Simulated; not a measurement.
# CdCl2O2, a composed functional: a self-consistent calculation at fixed positions

Program: an electronic-structure code (development build), plane waves with its own PAW datasets. The system is an isolated atom, molecule or cluster in a periodic box.

## Input

Lengths are in Å, energies in eV and positions fractional. Keys for the starting density, mixing and convergence are left out.

```yaml
crystal:
  lattice:
    - [11.641036, 0.0, 0.0]
    - [0.0, 11.325249, 0.0]
    - [0.0, 0.0, 12.005778]
  atoms:
    - { symbol: Cd, position: [0.521660422, 0.515474379, 0.476542316] }
    - { symbol: Cl, position: [0.355693058, 0.538900836, 0.344886907] }
    - { symbol: Cl, position: [0.482925239, 0.634389017, 0.655113093] }
    - { symbol: O, position: [0.644306942, 0.56861791, 0.416769519] }
    - { symbol: O, position: [0.535816291, 0.365610983, 0.512371791] }
kpoints:
  mp_grid: { grid: [1, 1, 1], shift: [0, 0, 0] }
magnetization:
  spin_polarized: false
scf:
  occupations: { method: fermi_dirac, width: 0.0323 }
hamiltonian:
  pseudopotentials: { kind: paw }
  xc:
    exchange: pbe
    correlation: pbe
    exx: { coeff: 0.457, omega: 0.165 }
basis:
  ecutwfc: 420
```

## Result

- Free energy: -11541.7246 eV per cell, -2308.3449 eV per atom (its zero depends on the PAW datasets)
- Valence electrons: 46
- k-points at the start of the run: 1
- Spin: not polarised

Electrons near each atom are the smooth valence density's integral over a sphere (radii in Å: Cd 1.40, Cl 1.28, O 0.95). The spheres may overlap, only waves up to 11 Å⁻¹ are summed, and the values aren't ionic charges.

| Atom | Electrons |
|---|---|
| Cd 1 | 19.61 |
| Cl 2 | 6.04 |
| Cl 3 | 6.02 |
| O 4 | 5.52 |
| O 5 | 5.46 |

Long-wave Fourier components of the smooth valence density, as its integral over the cell times exp(-iG·r), in electrons:

| h k l | d, Å | Re | Im |
|---|---|---|---|
| 0 0 1 | 12.006 | -37.5 | -5.30 |
| 1 0 0 | 11.641 | -39.2 | 2.56 |
| 0 1 0 | 11.325 | -39.2 | 6.53 |
| 1 0 1 | 8.357 | 31.6 | -2.44 |
| 1 0 -1 | 8.357 | 33.8 | -6.53 |
| 0 1 1 | 8.238 | 31.5 | 3.50 |
| 0 1 -1 | 8.238 | 33.4 | -9.76 |
| 1 1 0 | 8.117 | 33.8 | -6.91 |
| 1 -1 0 | 8.117 | 32.7 | 2.61 |
| 1 1 1 | 6.725 | -25.3 | 2.69 |
| 1 1 -1 | 6.725 | -31.1 | 8.91 |
| 1 -1 1 | 6.725 | -28.6 | -2.11 |
| 1 -1 -1 | 6.725 | -27.6 | 5.99 |
| 0 0 2 | 6.003 | 20.7 | 9.01 |

This state isn't known to be the ground state.
